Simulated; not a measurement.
# Si2Au2Yb2, PBE +U: a self-consistent calculation at fixed positions

Program: an electronic-structure code (development build), plane waves with its own PAW datasets. The cell is strained, with displaced atoms. It was generated, and needn't be a real material.

## Input

Lengths are in Å, energies in eV and positions fractional. Keys for the starting density, mixing and convergence are left out.

```yaml
crystal:
  lattice:
    - [-2.229092, 3.488694, 3.764854]
    - [4.377564, 0.0046, -0.051082]
    - [2.236439, 3.525817, -3.79502]
  atoms:
    - { symbol: Si, position: [0.657205, 0.33577, 0.971469] }
    - { symbol: Si, position: [0.023948, 0.345541, 0.337027] }
    - { symbol: Au, position: [0.23235, 0.005282, 0.217553] }
    - { symbol: Au, position: [0.779543, 0.00391, 0.769259] }
    - { symbol: Yb, position: [0.635387, 0.630089, 0.369264] }
    - { symbol: Yb, position: [0.206782, 0.703972, 0.797268] }
kpoints:
  mp_grid: { grid: [4, 5, 4], shift: [0.5, 0.0, 0.5] }
magnetization:
  spin_polarized: true
scf:
  occupations: { method: fermi_dirac, width: 0.038 }
hamiltonian:
  pseudopotentials: { kind: paw }
  xc: pbe
  hubbard:
    projectors: all-electron-ortho-atomic
    sites: [{ species: Yb, l: f, u: 5.91, j: 0.82 }]
basis:
  ecutwfc: 420
```

## Result

- Free energy: -55163.6357 eV per cell, -9193.9393 eV per atom (its zero depends on the PAW datasets)
- Energy extrapolated to zero smearing: -55163.6322 eV per cell
- Valence electrons: 94
- k-points at the start of the run: 40
- Spin: collinear, with every site's spin moment under 0.01 μB

Electrons near each atom are the smooth valence density's integral over a sphere (radii in Å: Si 1.40, Au 1.40, Yb 1.40). The spheres may overlap, only waves up to 11 Å⁻¹ are summed, and the values aren't ionic charges.

| Atom | Electrons |
|---|---|
| Si 1 | 3.50 |
| Si 2 | 3.48 |
| Au 3 | 18.05 |
| Au 4 | 18.05 |
| Yb 5 | 22.24 |
| Yb 6 | 22.21 |

Long-wave Fourier components of the smooth valence density, as its integral over the cell times exp(-iG·r), in electrons:

| h k l | d, Å | Re | Im |
|---|---|---|---|
| 0 0 1 | 5.147 | -1.65 | 3.01 |
| 1 0 0 | 5.103 | -2.23 | -2.70 |
| 1 -1 -1 | 3.820 | 8.40 | 27.6 |
| 1 0 -1 | 3.753 | 8.67 | -27.4 |
| 0 1 0 | 3.743 | 7.72 | 27.5 |
| 0 1 1 | 3.716 | 2.92 | 0.22 |
| 1 -1 0 | 3.710 | 2.57 | -0.32 |
| 1 0 1 | 3.507 | 8.58 | -1.16 |
| 1 -1 -2 | 2.674 | 15.0 | -7.76 |
| 2 -1 -1 | 2.659 | 14.1 | -7.97 |
| 0 1 -1 | 2.619 | 15.2 | -7.50 |
| 1 1 0 | 2.609 | 14.4 | -7.64 |
| 0 1 2 | 2.591 | -33.3 | -27.1 |
| 2 -1 0 | 2.576 | -31.9 | 27.6 |

This state isn't known to be the ground state.
